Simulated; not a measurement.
# Ni2Dy, a composed functional: a self-consistent calculation at fixed positions

Program: an electronic-structure code (development build), plane waves with its own PAW datasets. The cell is a known structure type with other elements put in, at an estimated volume. It was generated, and needn't be a real material.

## Input

Lengths are in Å, energies in eV and positions fractional. Keys for the starting density, mixing and convergence are left out.

```yaml
crystal:
  lattice:
    - [0.0, 3.83171, 0.0]
    - [3.83171, 0.0, 0.0]
    - [1.915855, 1.915855, -4.627909]
  atoms:
    - { symbol: Ni, position: [0.75, 0.25, 0.5] }
    - { symbol: Ni, position: [0.25, 0.75, 0.5] }
    - { symbol: Dy, position: [0.0, 0.0, 0.0] }
kpoints:
  mp_grid: { grid: [5, 5, 4], shift: [0.5, 0.5, 0.5] }
magnetization:
  spin_polarized: false
scf:
  occupations: { method: cold, width: 0.2846 }
  lower_state_search: "off"
hamiltonian:
  pseudopotentials: { kind: paw }
  xc:
    exchange: { pbe: { weight: 1.0, kappa: 1.238, mu: 0.2198 } }
    correlation: pbe
basis:
  ecutwfc: 420
```

## Result

- Free energy: -22295.9299 eV per cell, -7431.9766 eV per atom (its zero depends on the PAW datasets)
- Energy extrapolated to zero smearing: -22295.8329 eV per cell
- Valence electrons: 56
- k-points at the start of the run: 30
- Spin: not polarised

Electrons near each atom are the smooth valence density's integral over a sphere (radii in Å: Ni 1.38, Dy 1.40). The spheres may overlap, only waves up to 11 Å⁻¹ are summed, and the values aren't ionic charges.

| Atom | Electrons |
|---|---|
| Ni 1 | 17.35 |
| Ni 2 | 17.35 |
| Dy 3 | 17.87 |

Long-wave Fourier components of the smooth valence density, as its integral over the cell times exp(-iG·r), in electrons:

| h k l | d, Å | Re | Im |
|---|---|---|---|
| 0 0 1 | 4.628 | -15.9 | 0.00 |
| 0 1 0 | 3.540 | 14.0 | 0.00 |
| 0 1 1 | 3.540 | 14.0 | 0.00 |
| 1 0 0 | 3.540 | 14.0 | 0.00 |
| 1 0 1 | 3.540 | 14.0 | 0.00 |
| 1 1 1 | 2.709 | -13.9 | 0.00 |
| 1 -1 0 | 2.709 | -13.9 | 0.00 |
| 0 1 2 | 2.403 | 10.6 | 0.00 |
| 0 1 -1 | 2.403 | 10.6 | 0.00 |
| 1 0 2 | 2.403 | 10.6 | 0.00 |
| 1 0 -1 | 2.403 | 10.6 | 0.00 |
| 1 1 0 | 2.338 | 33.9 | 0.00 |
| 1 1 2 | 2.338 | 33.9 | 0.00 |
| 1 -1 1 | 2.338 | 33.9 | 0.00 |

This state isn't known to be the ground state.
